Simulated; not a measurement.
# Ag4Te8Ga4, a composed functional: a self-consistent calculation at fixed positions

Program: an electronic-structure code (development build), plane waves with its own PAW datasets. The cell is a slab in vacuum. It was generated, and needn't be a real material.

## Input

Lengths are in Å, energies in eV and positions fractional. Keys for the starting density, mixing and convergence are left out.

```yaml
crystal:
  lattice:
    - [6.516828, 0.0, 0.0]
    - [3.978515, -6.690248, 0.0]
    - [0.0, 0.0, 27.52048857]
  atoms:
    - { symbol: Ag, position: [0.87078, 0.293084, 0.43495452] }
    - { symbol: Ag, position: [0.665594, 0.71887, 0.63518564] }
    - { symbol: Ag, position: [0.536546, 0.906651, 0.48347838] }
    - { symbol: Ag, position: [0.346597, 0.297609, 0.6911392] }
    - { symbol: Te, position: [0.368423, 0.769621, 0.3088608] }
    - { symbol: Te, position: [0.125939, 0.246696, 0.50677158] }
    - { symbol: Te, position: [0.437352, 0.610719, 0.45721186] }
    - { symbol: Te, position: [0.230473, 0.024259, 0.66656072] }
    - { symbol: Te, position: [0.753144, 0.006045, 0.39789733] }
    - { symbol: Te, position: [0.532749, 0.419743, 0.61018693] }
    - { symbol: Te, position: [0.083921, 0.388127, 0.35278686] }
    - { symbol: Te, position: [0.818035, 0.818242, 0.55954927] }
    - { symbol: Ga, position: [0.432738, 0.080562, 0.33496288] }
    - { symbol: Ga, position: [0.208753, 0.535294, 0.54149332] }
    - { symbol: Ga, position: [0.13668, 0.695712, 0.38123471] }
    - { symbol: Ga, position: [0.953391, 0.107272, 0.58862942] }
kpoints:
  mp_grid: { grid: [3, 3, 1], shift: [0.5, 0.5, 0.0] }
magnetization:
  spin_polarized: false
scf:
  occupations: { method: fermi_dirac }
  lower_state_search: "off"
hamiltonian:
  pseudopotentials: { kind: paw }
  xc: { exchange: r2scan, correlation: pbe }
efield:
  axis: 3
  dipole_correction: true
basis:
  ecutwfc: 500
```

## Result

- Free energy: -101528.3449 eV per cell, -6345.5216 eV per atom (its zero depends on the PAW datasets)
- Energy extrapolated to zero smearing: -101528.3392 eV per cell
- Valence electrons: 256
- k-points at the start of the run: 5
- Spin: not polarised

Electrons near each atom are the smooth valence density's integral over a sphere (radii in Å: Ag 1.40, Te 1.40, Ga 1.40). The spheres may overlap, only waves up to 11 Å⁻¹ are summed, and the values aren't ionic charges.

| Atom | Electrons |
|---|---|
| Ag 1 | 18.14 |
| Ag 2 | 18.02 |
| Ag 3 | 18.07 |
| Ag 4 | 17.90 |
| Te 5 | 14.03 |
| Te 6 | 14.19 |
| Te 7 | 14.12 |
| Te 8 | 14.14 |
| Te 9 | 14.22 |
| Te 10 | 14.16 |
| Te 11 | 14.20 |
| Te 12 | 14.25 |
| Ga 13 | 12.02 |
| Ga 14 | 11.98 |
| Ga 15 | 11.98 |
| Ga 16 | 11.75 |

Long-wave Fourier components of the smooth valence density, as its integral over the cell times exp(-iG·r), in electrons:

| h k l | d, Å | Re | Im |
|---|---|---|---|
| 0 0 1 | 27.520 | -189 | 1.71 |
| 0 0 2 | 13.760 | 50.2 | 0.08 |
| 0 0 3 | 9.174 | 43.4 | -4.58 |
| 0 0 4 | 6.880 | -41.1 | 7.53 |
| 0 1 0 | 6.690 | 7.49 | -2.76 |
| 0 1 1 | 6.501 | 9.58 | -3.54 |
| 0 1 -1 | 6.501 | -16.2 | 2.86 |
| 1 1 0 | 6.093 | -22.2 | -13.0 |
| 0 1 2 | 6.017 | -5.65 | 8.92 |
| 0 1 -2 | 6.017 | -2.93 | 1.77 |
| 1 1 1 | 5.949 | 10.5 | 2.06 |
| 1 1 -1 | 5.949 | 14.6 | 15.4 |
| 1 0 0 | 5.601 | -17.9 | -20.9 |
| 1 1 2 | 5.571 | 2.39 | 2.46 |

This state isn't known to be the ground state.
